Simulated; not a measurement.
# ZrSe, ωPBEh: a self-consistent calculation at fixed positions

Program: an electronic-structure code (development build), plane waves with its own PAW datasets. The cell is a known structure type with other elements put in, then strained and with its atoms displaced. It was generated, and needn't be a real material.

## Input

Lengths are in Å, energies in eV and positions fractional. Keys for the starting density, mixing and convergence are left out.

```yaml
crystal:
  lattice:
    - [-0.058686, 2.59704, 2.675487]
    - [2.727069, -0.127114, 2.743914]
    - [2.657459, 2.595856, -0.057503]
  atoms:
    - { symbol: Zr, position: [0.994257, 0.982914, 0.007189] }
    - { symbol: Se, position: [0.539669, 0.478096, 0.482388] }
kpoints:
  mp_grid: { grid: [4, 3, 4], shift: [0, 0, 0] }
magnetization:
  spin_polarized: false
scf:
  occupations: { method: methfessel_paxton, width: 0.011 }
hamiltonian:
  pseudopotentials: { kind: paw }
  xc: wpbeh
basis:
  ecutwfc: 420
```

## Result

The hybrid ran on the mesh above. Its free energy and density were then corrected to a 6×6×6 mesh, by adding the change that a PBE run showed between the two meshes.

- Free energy: -9657.0537 eV per cell, -4828.5269 eV per atom (its zero depends on the PAW datasets)
- Valence electrons: 28
- k-points at the start of the run: 26
- Spin: not polarised

Electrons near each atom are the smooth valence density's integral over a sphere (radii in Å: Zr 1.40, Se 1.40). The spheres may overlap, only waves up to 11 Å⁻¹ are summed, and the values aren't ionic charges.

| Atom | Electrons |
|---|---|
| Zr 1 | 10.10 |
| Se 2 | 15.45 |

Long-wave Fourier components of the smooth valence density, as its integral over the cell times exp(-iG·r), in electrons:

| h k l | d, Å | Re | Im |
|---|---|---|---|
| 0 1 0 | 3.227 | -4.95 | -0.89 |
| 1 0 0 | 3.120 | -4.68 | 3.03 |
| 0 0 1 | 3.117 | -4.96 | -1.54 |
| 1 1 1 | 3.029 | -5.07 | 0.61 |
| 1 1 0 | 2.736 | 15.3 | -0.38 |
| 0 1 1 | 2.719 | 15.0 | 2.81 |
| 1 0 1 | 2.656 | 14.9 | -1.42 |
| 0 1 -1 | 1.952 | 10.5 | 0.65 |
| 1 -1 0 | 1.947 | 9.98 | -3.08 |
| 1 2 1 | 1.931 | 10.3 | 1.62 |
| 1 0 -1 | 1.927 | 9.92 | -2.42 |
| 2 1 1 | 1.863 | 9.67 | -1.44 |
| 1 1 2 | 1.856 | 9.82 | 0.93 |
| 1 2 0 | 1.675 | -4.37 | 0.30 |

This state isn't known to be the ground state.
